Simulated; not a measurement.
# BaFeO3, a composed functional: a self-consistent calculation at fixed positions

Program: an electronic-structure code (development build), plane waves with its own PAW datasets. The cell is a known structure type with other elements put in, at an estimated volume. It was generated, and needn't be a real material.

## Input

Lengths are in Å, energies in eV and positions fractional. Keys for the starting density, mixing and convergence are left out.

```yaml
crystal:
  lattice:
    - [3.912767, 0.0, 0.0]
    - [0.011198, 3.912748, 0.0]
    - [0.011198, 0.011169, 3.912738]
  atoms:
    - { symbol: Ba, position: [0.0, 0.0, 0.0] }
    - { symbol: Fe, position: [0.4893, 0.4893, 0.4893], spin: 4.0 }
    - { symbol: O, position: [0.5113, 0.5113, 0.02] }
    - { symbol: O, position: [0.02, 0.5113, 0.5113] }
    - { symbol: O, position: [0.5113, 0.02, 0.5113] }
kpoints:
  mp_grid: { grid: [3, 3, 3], shift: [0, 0, 0] }
magnetization:
  spin_polarized: true
scf:
  occupations: { method: fermi_dirac, width: 0.052 }
hamiltonian:
  pseudopotentials: { kind: paw }
  xc: { preset: r2scan0, exx: 0.181 }
basis:
  ecutwfc: 500
```

## Result

The hybrid ran on the mesh above. Its free energy and density were then corrected to a 5×5×5 mesh, by adding the change that an r2SCAN run showed between the two meshes.

- Free energy: -12156.6671 eV per cell, -2431.3334 eV per atom (its zero depends on the PAW datasets)
- Valence electrons: 44
- k-points at the start of the run: 6
- Spin: collinear
- Total spin moment of the cell: about 4.1 μB

Electrons near each atom are the smooth valence density's integral over a sphere (radii in Å: Ba 1.40, Fe 1.40, O 0.95). The spheres may overlap, only waves up to 11 Å⁻¹ are summed, and the values aren't ionic charges. The spin moments are the program's own, from other spheres that don't overlap.

| Atom | Electrons | Spin moment, μB |
|---|---|---|
| Ba 1 | 7.46 | 0.01 |
| Fe 2 | 16.42 | 3.45 |
| O 3 | 5.74 | 0.05 |
| O 4 | 5.74 | 0.05 |
| O 5 | 5.74 | 0.05 |

Long-wave Fourier components of the smooth valence density, as the integral over the cell of the density times exp(-iG·r), in electrons:

| h k l | d, Å | Re | Im |
|---|---|---|---|
| 0 0 1 | 3.913 | -12.5 | -0.78 |
| 0 1 0 | 3.913 | -12.5 | -0.78 |
| 1 0 0 | 3.913 | -12.5 | -0.78 |
| 0 1 1 | 2.771 | 9.24 | 2.54 |
| 1 0 1 | 2.771 | 9.24 | 2.54 |
| 1 1 0 | 2.771 | 9.24 | 2.54 |
| 0 1 -1 | 2.763 | 9.18 | 0.00 |
| 1 0 -1 | 2.763 | 9.18 | 0.00 |
| 1 -1 0 | 2.763 | 9.18 | 0.00 |
| 1 1 1 | 2.265 | 2.90 | -4.73 |
| 1 1 -1 | 2.257 | 3.03 | -1.59 |
| 1 -1 1 | 2.257 | 3.03 | -1.59 |
| 1 -1 -1 | 2.257 | 3.03 | 1.59 |
| 0 0 2 | 1.956 | 17.5 | -0.49 |

This state isn't known to be the ground state. The atoms' spin moments are those before the correction to the finer mesh. A hybrid can settle in a wrong state on a partly filled d or f shell, so these values are doubtful.
